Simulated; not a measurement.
# CNBF4, r2SCAN: a self-consistent calculation at fixed positions

Program: an electronic-structure code (development build), plane waves with its own PAW datasets. The system is an isolated atom, molecule or cluster in a periodic box.

## Input

Lengths are in Å, energies in eV and positions fractional. Keys for the starting density, mixing and convergence are left out.

```yaml
crystal:
  lattice:
    - [12.337943, 0.0, 0.0]
    - [0.0, 13.028837, 0.0]
    - [0.0, 0.0, 11.461473]
  atoms:
    - { symbol: C, position: [0.420907, 0.424568121, 0.463028134] }
    - { symbol: "N", position: [0.512522825, 0.459898328, 0.430574772] }
    - { symbol: B, position: [0.572791564, 0.547698958, 0.496335953] }
    - { symbol: F, position: [0.373154191, 0.353366546, 0.401689679] }
    - { symbol: F, position: [0.375438327, 0.461143035, 0.563132473] }
    - { symbol: F, position: [0.574658235, 0.646633454, 0.453085042] }
    - { symbol: F, position: [0.626845809, 0.521979096, 0.598310321] }
kpoints:
  mp_grid: { grid: [1, 1, 1], shift: [0.0, 0.0, 0.0] }
magnetization:
  spin_polarized: false
scf:
  occupations: { method: gaussian, width: 0.1779 }
  lower_state_search: "off"
hamiltonian:
  pseudopotentials: { kind: paw }
  xc: r2scan
basis:
  ecutwfc: 500
```

## Result

- Free energy: -4032.0645 eV per cell, -576.0092 eV per atom (its zero depends on the PAW datasets)
- Energy extrapolated to zero smearing: -4032.0645 eV per cell
- Valence electrons: 40
- k-points at the start of the run: 1
- Spin: not polarised

Electrons near each atom are the smooth valence density's integral over a sphere (radii in Å: C 1.06, N 1.02, B 1.15, F 0.96). The spheres may overlap, only waves up to 11 Å⁻¹ are summed, and the values aren't ionic charges.

| Atom | Electrons |
|---|---|
| C 1 | 5.54 |
| N 2 | 5.37 |
| B 3 | 4.61 |
| F 4 | 6.88 |
| F 5 | 6.83 |
| F 6 | 6.81 |
| F 7 | 6.81 |

Long-wave Fourier components of the smooth valence density, as its integral over the cell times exp(-iG·r), in electrons:

| h k l | d, Å | Re | Im |
|---|---|---|---|
| 0 1 0 | 13.029 | -32.7 | -2.82 |
| 1 0 0 | 12.338 | -31.4 | -1.82 |
| 0 0 1 | 11.461 | -34.9 | -2.33 |
| 1 1 0 | 8.959 | 16.5 | 2.29 |
| 1 -1 0 | 8.959 | 34.8 | -0.48 |
| 0 1 1 | 8.606 | 26.2 | 1.72 |
| 0 1 -1 | 8.606 | 30.9 | 1.99 |
| 1 0 1 | 8.397 | 24.5 | 4.32 |
| 1 0 -1 | 8.397 | 30.7 | -1.17 |
| 1 1 1 | 7.058 | -10.8 | -0.35 |
| 1 1 -1 | 7.058 | -18.4 | -3.08 |
| 1 -1 1 | 7.058 | -29.6 | -3.29 |
| 1 -1 -1 | 7.058 | -31.2 | 2.79 |
| 0 2 0 | 6.514 | 16.6 | 4.96 |

This state isn't known to be the ground state.
